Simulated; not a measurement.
# O4Na2Mn2, r2SCAN: a self-consistent calculation at fixed positions

Program: an electronic-structure code (development build), plane waves with its own PAW datasets. The cell matches entry 1527537 of the Crystallography Open Database, at 0.968 times its volume per atom.

## Input

Lengths are in Å, energies in eV and positions fractional. Keys for the starting density, mixing and convergence are left out.

```yaml
crystal:
  lattice:
    - [2.82833559, 0.0, 0.0]
    - [0.0, 6.27002132, 0.0]
    - [0.0, 0.0, 4.73367814]
  atoms:
    - { symbol: O, position: [0.25, 0.172, 0.75], spin: 0.0 }
    - { symbol: O, position: [0.75, 0.828, 0.25], spin: 0.0 }
    - { symbol: Na, position: [0.25, 0.133, 0.25], spin: 0.0 }
    - { symbol: Na, position: [0.75, 0.867, 0.75], spin: 0.0 }
    - { symbol: O, position: [0.25, 0.582, 0.75], spin: 0.0 }
    - { symbol: O, position: [0.75, 0.418, 0.25], spin: 0.0 }
    - { symbol: Mn, position: [0.25, 0.6265, 0.25], spin: 4.5 }
    - { symbol: Mn, position: [0.75, 0.3735, 0.75], spin: -4.5 }
kpoints:
  mp_grid: { grid: [6, 3, 4], shift: [0.5, 0.0, 0.5] }
magnetization:
  spin_polarized: true
scf:
  occupations: { method: fermi_dirac, width: 0.0347 }
hamiltonian:
  pseudopotentials: { kind: paw }
  xc: r2scan
basis:
  ecutwfc: 500
```

## Result

- Free energy: -13065.5200 eV per cell, -1633.1900 eV per atom (its zero depends on the PAW datasets)
- Energy extrapolated to zero smearing: -13065.5200 eV per cell
- Valence electrons: 72
- k-points at the start of the run: 12
- Spin: collinear
- Total spin moment of the cell: about 0.0 μB

Electrons near each atom are the smooth valence density's integral over a sphere (radii in Å: O 0.95, Na 1.40, Mn 1.40). The spheres may overlap, only waves up to 11 Å⁻¹ are summed, and the values aren't ionic charges. The spin moments are the program's own, from other spheres that don't overlap.

| Atom | Electrons | Spin moment, μB |
|---|---|---|
| O 1 | 5.77 | -0.05 |
| O 2 | 5.77 | 0.05 |
| Na 3 | 8.57 | 0.00 |
| Na 4 | 8.57 | 0.00 |
| O 5 | 5.77 | 0.06 |
| O 6 | 5.77 | -0.06 |
| Mn 7 | 15.16 | 3.20 |
| Mn 8 | 15.16 | -3.20 |

Long-wave Fourier components of the smooth valence density, as its integral over the cell times exp(-iG·r), in electrons:

| h k l | d, Å | Re | Im |
|---|---|---|---|
| 0 1 0 | 6.270 | -12.4 | 0.00 |
| 0 1 1 | 3.778 | 9.63 | 0.00 |
| 0 1 -1 | 3.778 | -9.63 | 0.00 |
| 0 2 0 | 3.135 | -2.21 | 0.00 |
| 0 2 1 | 2.614 | -17.4 | 0.00 |
| 0 2 -1 | 2.614 | 17.4 | 0.00 |
| 1 1 0 | 2.578 | 0.81 | 0.00 |
| 1 -1 0 | 2.578 | -0.81 | 0.00 |
| 1 0 1 | 2.428 | -14.5 | 0.00 |
| 1 0 -1 | 2.428 | 14.5 | 0.00 |
| 0 0 2 | 2.367 | -44.2 | 0.00 |
| 1 1 1 | 2.264 | 1.16 | 0.00 |
| 1 1 -1 | 2.264 | -1.16 | 0.00 |
| 1 -1 1 | 2.264 | 1.16 | 0.00 |

This state isn't known to be the ground state.
